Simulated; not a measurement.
# Gd6Pd2, BLYP: a self-consistent calculation at fixed positions

Program: an electronic-structure code (development build), plane waves with its own PAW datasets. The system is an isolated atom, molecule or cluster in a periodic box.

## Input

Lengths are in Å, energies in eV and positions fractional. Keys for the starting density, mixing and convergence are left out.

```yaml
crystal:
  lattice:
    - [12.760273, 0.0, 0.0]
    - [0.0, 14.141041, 0.0]
    - [0.0, 0.0, 14.163593]
  atoms:
    - { symbol: Gd, position: [0.645399379, 0.604849004, 0.455492495] }
    - { symbol: Pd, position: [0.586264333, 0.418240752, 0.408491612] }
    - { symbol: Gd, position: [0.62788504, 0.40349091, 0.601562748] }
    - { symbol: Gd, position: [0.415525516, 0.52061342, 0.319466996] }
    - { symbol: Gd, position: [0.367705709, 0.680023514, 0.535456521] }
    - { symbol: Pd, position: [0.459631375, 0.509040525, 0.515950216] }
    - { symbol: Gd, position: [0.407033246, 0.319976486, 0.466358541] }
    - { symbol: Gd, position: [0.354600621, 0.478415842, 0.680533004] }
kpoints:
  mp_grid: { grid: [1, 1, 1], shift: [0.0, 0.0, 0.0] }
magnetization:
  spin_polarized: false
scf:
  occupations: { method: fermi_dirac }
  lower_state_search: "off"
hamiltonian:
  pseudopotentials: { kind: paw }
  xc: blyp
basis:
  ecutwfc: 420
```

## Result

- Free energy: -70052.6375 eV per cell, -8756.5797 eV per atom (its zero depends on the PAW datasets)
- Energy extrapolated to zero smearing: -70051.7296 eV per cell
- Valence electrons: 144
- k-points at the start of the run: 1
- Spin: not polarised

Electrons near each atom are the smooth valence density's integral over a sphere (radii in Å: Gd 1.40, Pd 1.40). The spheres may overlap, only waves up to 11 Å⁻¹ are summed, and the values aren't ionic charges.

| Atom | Electrons |
|---|---|
| Gd 1 | 15.88 |
| Pd 2 | 17.40 |
| Gd 3 | 15.89 |
| Gd 4 | 15.87 |
| Gd 5 | 15.87 |
| Pd 6 | 17.60 |
| Gd 7 | 15.89 |
| Gd 8 | 15.86 |

Long-wave Fourier components of the smooth valence density, as its integral over the cell times exp(-iG·r), in electrons:

| h k l | d, Å | Re | Im |
|---|---|---|---|
| 0 0 1 | 14.164 | -112 | -2.15 |
| 0 1 0 | 14.141 | -111 | -7.11 |
| 1 0 0 | 12.760 | -106 | -13.8 |
| 0 1 1 | 10.007 | 83.4 | 5.99 |
| 0 1 -1 | 10.007 | 81.1 | 2.23 |
| 1 0 1 | 9.480 | 90.5 | 11.2 |
| 1 0 -1 | 9.480 | 76.4 | -1.80 |
| 1 1 0 | 9.473 | 88.1 | 15.5 |
| 1 -1 0 | 9.473 | 76.9 | -1.72 |
| 1 1 1 | 7.875 | -72.2 | -4.94 |
| 1 1 -1 | 7.875 | -60.5 | -4.09 |
| 1 -1 1 | 7.875 | -64.7 | -2.53 |
| 1 -1 -1 | 7.875 | -51.7 | 19.5 |
| 0 0 2 | 7.082 | 49.7 | 4.77 |

A later search on this cell and these settings reached a state 2.2 meV per atom lower, so the state above isn't the ground state.
